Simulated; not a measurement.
# In2Er2, PBE: a self-consistent calculation at fixed positions

Program: an electronic-structure code (development build), plane waves with its own PAW datasets. The cell is strained, with displaced atoms. It was generated, and needn't be a real material.

## Input

Lengths are in Å, energies in eV and positions fractional. Keys for the starting density, mixing and convergence are left out.

```yaml
crystal:
  lattice:
    - [7.569328, 0.042243, -0.116188]
    - [0.021121, 3.741977, 0.068899]
    - [-0.058094, 0.068899, 3.811459]
  atoms:
    - { symbol: In, position: [0.231435, 0.529653, 0.464069] }
    - { symbol: In, position: [0.754462, 0.487341, 0.510247] }
    - { symbol: Er, position: [0.986862, 0.024577, 0.023828], spin: 3, spin_axis: [0.43891, 0.01889, 0.89833] }
    - { symbol: Er, position: [0.514797, 0.027828, 0.989656], spin: 3, spin_axis: [0.45527, -0.0135, -0.89025] }
kpoints:
  mp_grid: { grid: [3, 5, 5], shift: [0.0, 0.5, 0.0] }
magnetization:
  noncollinear: true
  spin_orbit: false
scf:
  occupations: { method: fermi_dirac }
hamiltonian:
  pseudopotentials: { kind: paw }
  xc: pbe
basis:
  ecutwfc: 420
```

## Result

- Free energy: -35372.0521 eV per cell, -8843.0130 eV per atom (its zero depends on the PAW datasets)
- Energy extrapolated to zero smearing: -35371.8881 eV per cell
- Valence electrons: 70
- k-points at the start of the run: 38
- Spin: spinor wavefunctions
- Total spin moment of the cell: about (2.3, 0.0, 0.1) μB

Electrons near each atom are the smooth valence density's integral over a sphere (radii in Å: In 1.40, Er 1.40). The spheres may overlap, only waves up to 11 Å⁻¹ are summed, and the values aren't ionic charges. The spin moments are the program's own, under a smooth weight round each atom that overlaps its neighbours', so an atom can show some of a neighbour's spin and they needn't add up to the total.

| Atom | Electrons | Spin moment (x, y, z), μB |
|---|---|---|
| In 1 | 11.49 | 0.00, 0.00, 0.00 |
| In 2 | 11.57 | 0.00, 0.00, 0.00 |
| Er 3 | 19.95 | 1.06, 0.04, 2.15 |
| Er 4 | 19.90 | 1.12, -0.03, -2.09 |

Long-wave Fourier components of the smooth valence density, as its integral over the cell times exp(-iG·r), in electrons:

| h k l | d, Å | Re | Im |
|---|---|---|---|
| 1 0 0 | 7.566 | 1.73 | 3.63 |
| 0 0 1 | 3.808 | 14.9 | -2.86 |
| 2 0 0 | 3.783 | 14.6 | -1.94 |
| 0 1 0 | 3.740 | 14.5 | -4.43 |
| 1 0 -1 | 3.445 | 1.04 | 6.06 |
| 1 1 0 | 3.369 | 1.56 | 2.98 |
| 1 0 1 | 3.360 | -3.59 | -1.07 |
| 1 -1 0 | 3.337 | -3.75 | 2.03 |
| 2 0 -1 | 2.726 | 39.8 | 0.94 |
| 0 1 1 | 2.719 | 40.1 | -5.15 |
| 2 1 0 | 2.676 | 39.4 | -4.09 |
| 2 -1 0 | 2.644 | 38.5 | 5.83 |
| 2 0 1 | 2.643 | 38.9 | 0.75 |
| 0 1 -1 | 2.621 | 38.5 | -4.89 |

This state isn't known to be the ground state. An open f shell has many self-consistent states, and a run often ends in a higher one.
